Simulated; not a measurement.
# Rb2Se2Au2, r2SCAN: a self-consistent calculation at fixed positions

Program: an electronic-structure code (development build), plane waves with its own PAW datasets. The cell is a known structure type with other elements put in, then strained and with its atoms displaced. It was generated, and needn't be a real material. It carries a charge of +1 e.

## Input

Lengths are in Å, energies in eV and positions fractional. Keys for the starting density, mixing and convergence are left out.

```yaml
crystal:
  lattice:
    - [4.528653, -0.169454, -0.034577]
    - [-2.411078, 3.980373, -0.06698]
    - [-0.076642, -0.215686, 10.186934]
  atoms:
    - { symbol: Rb, position: [0.983316, 0.986327, 0.001135] }
    - { symbol: Rb, position: [0.002753, 0.997, 0.50029] }
    - { symbol: Se, position: [0.321794, 0.656151, 0.754053] }
    - { symbol: Se, position: [0.693638, 0.347934, 0.256094] }
    - { symbol: Au, position: [0.323157, 0.658246, 0.254283] }
    - { symbol: Au, position: [0.653284, 0.328384, 0.754123] }
kpoints:
  mp_grid: { grid: [5, 5, 2], shift: [0.5, 0.0, 0.0] }
magnetization:
  spin_polarized: false
scf:
  occupations: { method: fermi_dirac }
  lower_state_search: "off"
hamiltonian:
  pseudopotentials: { kind: paw }
  xc: r2scan
total_charge: 1
basis:
  ecutwfc: 500
```

## Result

- Free energy: -43851.1853 eV per cell, -7308.5309 eV per atom (its zero depends on the PAW datasets)
- Energy extrapolated to zero smearing: -43851.1422 eV per cell
- Valence electrons: 87
- k-points at the start of the run: 26
- Spin: not polarised

Electrons near each atom are the smooth valence density's integral over a sphere (radii in Å: Rb 1.40, Se 1.40, Au 1.40). The spheres may overlap, only waves up to 11 Å⁻¹ are summed, and the values aren't ionic charges.

| Atom | Electrons |
|---|---|
| Rb 1 | 7.45 |
| Rb 2 | 7.45 |
| Se 3 | 14.94 |
| Se 4 | 14.99 |
| Au 5 | 17.78 |
| Au 6 | 17.75 |

Long-wave Fourier components of the smooth valence density, as the integral over the cell of the density times exp(-iG·r), in electrons:

| h k l | d, Å | Re | Im |
|---|---|---|---|
| 0 0 1 | 10.179 | -0.22 | -0.04 |
| 0 0 2 | 5.089 | -46.0 | 3.31 |
| 1 -1 0 | 4.041 | -16.3 | -0.06 |
| 0 1 0 | 3.885 | -17.6 | 0.15 |
| 1 0 0 | 3.784 | -13.1 | -0.13 |
| 1 -1 1 | 3.765 | 3.48 | 1.81 |
| 1 -1 -1 | 3.747 | -3.19 | -1.17 |
| 0 1 -1 | 3.683 | -3.17 | -0.84 |
| 1 0 -1 | 3.589 | 0.84 | 3.35 |
| 0 1 1 | 3.578 | 3.28 | 1.56 |
| 1 0 1 | 3.506 | -0.85 | -2.28 |
| 0 0 3 | 3.393 | 0.48 | -0.12 |
| 1 -1 2 | 3.175 | 33.0 | -1.61 |
| 0 1 -2 | 3.155 | 33.7 | 2.38 |

This state isn't known to be the ground state.
